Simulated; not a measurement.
# Sn2Ti4O8, PBE +U: a self-consistent calculation at fixed positions

Program: an electronic-structure code (development build), plane waves with its own PAW datasets. The cell is a known structure type with other elements put in, at an estimated volume. It was generated, and needn't be a real material.

## Input

Lengths are in Å, energies in eV and positions fractional. Keys for the starting density, mixing and convergence are left out.

```yaml
crystal:
  lattice:
    - [0.0, 5.91113463, 0.0]
    - [5.16581846, -2.95556731, 0.0]
    - [0.0, 0.0, -5.00647429]
  atoms:
    - { symbol: Sn, position: [0.333, 0.666, 0.1013], spin: 0.0 }
    - { symbol: Sn, position: [0.667, 0.334, 0.8987], spin: 0.0 }
    - { symbol: Ti, position: [0.0, 0.0, 0.0], spin: 1.0 }
    - { symbol: Ti, position: [0.5, 0.0, 0.5], spin: -1.0 }
    - { symbol: Ti, position: [0.5, 0.5, 0.5], spin: 1.0 }
    - { symbol: Ti, position: [0.0, 0.5, 0.5], spin: -1.0 }
    - { symbol: O, position: [0.8194, 0.6388, 0.778], spin: 0.0 }
    - { symbol: O, position: [0.1806, 0.3612, 0.222], spin: 0.0 }
    - { symbol: O, position: [0.3341, 0.6682, 0.7647], spin: 0.0 }
    - { symbol: O, position: [0.6659, 0.3318, 0.2353], spin: 0.0 }
    - { symbol: O, position: [0.3611, 0.1816, 0.7747], spin: 0.0 }
    - { symbol: O, position: [0.1795, 0.8184, 0.2253], spin: 0.0 }
    - { symbol: O, position: [0.6389, 0.8184, 0.2253], spin: 0.0 }
    - { symbol: O, position: [0.8205, 0.1816, 0.7747], spin: 0.0 }
kpoints:
  mp_grid: { grid: [4, 4, 4], shift: [0.0, 0.5, 0.0] }
magnetization:
  spin_polarized: true
scf:
  occupations: { method: methfessel_paxton, width: 0.0866 }
hamiltonian:
  pseudopotentials: { kind: paw }
  xc: pbe
  hubbard:
    projectors: all-electron-ortho-atomic
    sites: [{ species: Ti, l: d, u_eff: 6.03 }]
basis:
  ecutwfc: 420
```

## Result

- Free energy: -26564.0143 eV per cell, -1897.4296 eV per atom (its zero depends on the PAW datasets)
- Energy extrapolated to zero smearing: -26564.0143 eV per cell
- Valence electrons: 124
- k-points at the start of the run: 32
- Spin: collinear
- Total spin moment of the cell: about 0.0 μB

Electrons near each atom are the smooth valence density's integral over a sphere (radii in Å: Sn 1.40, Ti 1.40, O 0.95). The spheres may overlap, only waves up to 11 Å⁻¹ are summed, and the values aren't ionic charges. The spin moments are the program's own, from other spheres that don't overlap.

| Atom | Electrons | Spin moment, μB |
|---|---|---|
| Sn 1 | 15.88 | 0.00 |
| Sn 2 | 15.88 | 0.00 |
| Ti 3 | 11.02 | 1.41 |
| Ti 4 | 11.38 | -1.36 |
| Ti 5 | 11.38 | 1.35 |
| Ti 6 | 11.38 | -1.35 |
| O 7 | 6.03 | 0.00 |
| O 8 | 6.03 | 0.00 |
| O 9 | 6.04 | 0.00 |
| O 10 | 6.04 | 0.00 |
| O 11 | 6.03 | 0.00 |
| O 12 | 6.03 | -0.01 |
| O 13 | 6.03 | 0.00 |
| O 14 | 6.03 | -0.01 |

Long-wave Fourier components of the smooth valence density, as its integral over the cell times exp(-iG·r), in electrons:

| h k l | d, Å | Re | Im |
|---|---|---|---|
| 0 1 0 | 5.166 | -14.5 | 0.00 |
| 1 0 0 | 5.131 | -14.3 | 0.00 |
| 1 -1 0 | 5.131 | -14.3 | 0.00 |
| 0 0 1 | 5.006 | 4.62 | 0.00 |
| 0 1 1 | 3.595 | 20.3 | 0.00 |
| 0 1 -1 | 3.595 | -2.45 | 0.00 |
| 1 0 1 | 3.583 | -2.08 | 0.00 |
| 1 0 -1 | 3.583 | 20.5 | 0.00 |
| 1 -1 1 | 3.583 | 20.5 | 0.00 |
| 1 -1 -1 | 3.583 | -2.12 | 0.00 |
| 1 1 0 | 2.976 | 16.7 | 0.00 |
| 1 -2 0 | 2.976 | 16.7 | 0.00 |
| 2 -1 0 | 2.956 | 16.6 | 0.00 |
| 0 2 0 | 2.583 | 2.67 | 0.00 |

This state isn't known to be the ground state.
